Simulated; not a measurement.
# CeNi5, PBE: a self-consistent calculation at fixed positions

Program: an electronic-structure code (development build), plane waves with its own PAW datasets. The cell is disordered. It was generated, and needn't be a real material.

## Input

Lengths are in Å, energies in eV and positions fractional. Keys for the starting density, mixing and convergence are left out.

```yaml
crystal:
  lattice:
    - [4.918908, -0.363925, 0.821668]
    - [-0.810179, 4.043869, -0.070892]
    - [0.170409, -0.005354, 4.518857]
  atoms:
    - { symbol: Ce, position: [0.277008, 0.576574, 0.537997] }
    - { symbol: Ni, position: [0.590848, 0.159122, 0.226039] }
    - { symbol: Ni, position: [0.986282, 0.624821, 0.108373] }
    - { symbol: Ni, position: [0.585168, 0.621023, 0.966275] }
    - { symbol: Ni, position: [0.185045, 0.186682, 0.048964] }
    - { symbol: Ni, position: [0.760325, 0.1286, 0.721419] }
kpoints:
  mp_grid: { grid: [4, 5, 4], shift: [0.0, 0.0, 0.0] }
magnetization:
  spin_polarized: false
scf:
  occupations: { method: fermi_dirac }
  lower_state_search: "off"
hamiltonian:
  pseudopotentials: { kind: paw }
  xc: pbe
basis:
  ecutwfc: 420
```

## Result

- Free energy: -35773.3711 eV per cell, -5962.2285 eV per atom (its zero depends on the PAW datasets)
- Energy extrapolated to zero smearing: -35773.2525 eV per cell
- Valence electrons: 102
- k-points at the start of the run: 42
- Spin: not polarised

Electrons near each atom are the smooth valence density's integral over a sphere (radii in Å: Ce 1.40, Ni 1.38). The spheres may overlap, only waves up to 11 Å⁻¹ are summed, and the values aren't ionic charges.

| Atom | Electrons |
|---|---|
| Ce 1 | 9.59 |
| Ni 2 | 17.93 |
| Ni 3 | 17.92 |
| Ni 4 | 18.09 |
| Ni 5 | 17.87 |
| Ni 6 | 17.65 |

Long-wave Fourier components of the smooth valence density, as its integral over the cell times exp(-iG·r), in electrons:

| h k l | d, Å | Re | Im |
|---|---|---|---|
| 1 0 0 | 4.719 | -5.23 | 11.6 |
| 0 0 1 | 4.428 | 34.8 | -9.64 |
| 0 1 0 | 3.973 | -3.17 | -13.5 |
| 1 0 1 | 3.613 | -6.55 | -0.98 |
| 1 -1 0 | 3.542 | -5.53 | 2.54 |
| 0 1 1 | 3.002 | -10.6 | 6.10 |
| 1 -1 1 | 2.952 | -3.37 | -4.65 |
| 1 0 -1 | 2.946 | 12.6 | -0.72 |
| 0 1 -1 | 2.914 | -7.00 | -0.70 |
| 1 1 0 | 2.703 | -3.19 | 10.8 |
| 1 -1 -1 | 2.611 | 40.3 | -16.8 |
| 1 1 1 | 2.461 | -6.98 | 3.14 |
| 2 0 0 | 2.360 | -0.06 | -25.3 |
| 2 -1 0 | 2.320 | -8.09 | -25.3 |

This state isn't known to be the ground state.
